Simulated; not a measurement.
# Au2Si2YbH2Al2Sr, a composed functional: a self-consistent calculation at fixed positions

Program: an electronic-structure code (development build), plane waves with its own PAW datasets. The cell is a stack of two films. It was generated, and needn't be a real material.

## Input

Lengths are in Å, energies in eV and positions fractional. Keys for the starting density, mixing and convergence are left out.

```yaml
crystal:
  lattice:
    - [4.420576, -0.004829, 0.000799]
    - [-0.004938, 4.506022, 0.00382]
    - [0.001728, 0.008081, 9.538948]
  atoms:
    - { symbol: Au, position: [0.257673, 0.139803, 0.44609] }
    - { symbol: Au, position: [0.834315, 0.630318, 0.406755] }
    - { symbol: Si, position: [0.820727, 0.184779, 0.301133] }
    - { symbol: Si, position: [0.818976, 0.204152, 0.064628] }
    - { symbol: Yb, position: [0.325083, 0.602757, 0.186594] }
    - { symbol: H, position: [0.509806, 0.490631, 0.546558] }
    - { symbol: H, position: [0.989906, 0.228605, 0.703695] }
    - { symbol: Al, position: [0.513748, 0.809694, 0.561923] }
    - { symbol: Al, position: [0.041168, 0.874999, 0.736759] }
    - { symbol: Sr, position: [0.447558, 0.33127, 0.874071] }
kpoints:
  mp_grid: { grid: [4, 4, 2], shift: [0.0, 0.0, 0.0] }
magnetization:
  spin_polarized: true
scf:
  occupations: { method: gaussian, width: 0.2461 }
hamiltonian:
  pseudopotentials: { kind: paw }
  xc: { exchange: pbe, correlation: lda }
basis:
  ecutwfc: 420
```

## Result

- Free energy: -46380.1678 eV per cell, -4638.0168 eV per atom (its zero depends on the PAW datasets)
- Energy extrapolated to zero smearing: -46380.1069 eV per cell
- Valence electrons: 88
- k-points at the start of the run: 20
- Spin: collinear, with every site's spin moment under 0.01 μB

Electrons near each atom are the smooth valence density's integral over a sphere (radii in Å: Au 1.40, Si 1.40, Yb 1.40, H 0.66, Al 1.40, Sr 1.40). The spheres may overlap, only waves up to 11 Å⁻¹ are summed, and the values aren't ionic charges.

| Atom | Electrons |
|---|---|
| Au 1 | 18.15 |
| Au 2 | 18.26 |
| Si 3 | 3.86 |
| Si 4 | 3.48 |
| Yb 5 | 22.05 |
| H 6 | 0.78 |
| H 7 | 0.71 |
| Al 8 | 3.20 |
| Al 9 | 2.11 |
| Sr 10 | 8.19 |

Long-wave Fourier components of the smooth valence density, as its integral over the cell times exp(-iG·r), in electrons:

| h k l | d, Å | Re | Im |
|---|---|---|---|
| 0 0 1 | 9.539 | -18.4 | -30.6 |
| 0 0 2 | 4.769 | 3.27 | 13.8 |
| 0 1 0 | 4.506 | -17.3 | 2.43 |
| 1 0 0 | 4.421 | -6.36 | -17.6 |
| 0 1 1 | 4.077 | 5.46 | 14.3 |
| 0 1 -1 | 4.072 | -21.4 | -14.1 |
| 1 0 1 | 4.011 | -20.0 | -3.40 |
| 1 0 -1 | 4.010 | -1.35 | -3.77 |
| 0 1 2 | 3.278 | 20.7 | -5.92 |
| 0 1 -2 | 3.273 | 2.28 | -15.3 |
| 1 0 2 | 3.243 | -6.15 | 12.0 |
| 1 0 -2 | 3.242 | 16.0 | -1.15 |
| 0 0 3 | 3.180 | -22.0 | -13.4 |
| 1 -1 0 | 3.159 | 12.3 | -4.14 |

This state isn't known to be the ground state.
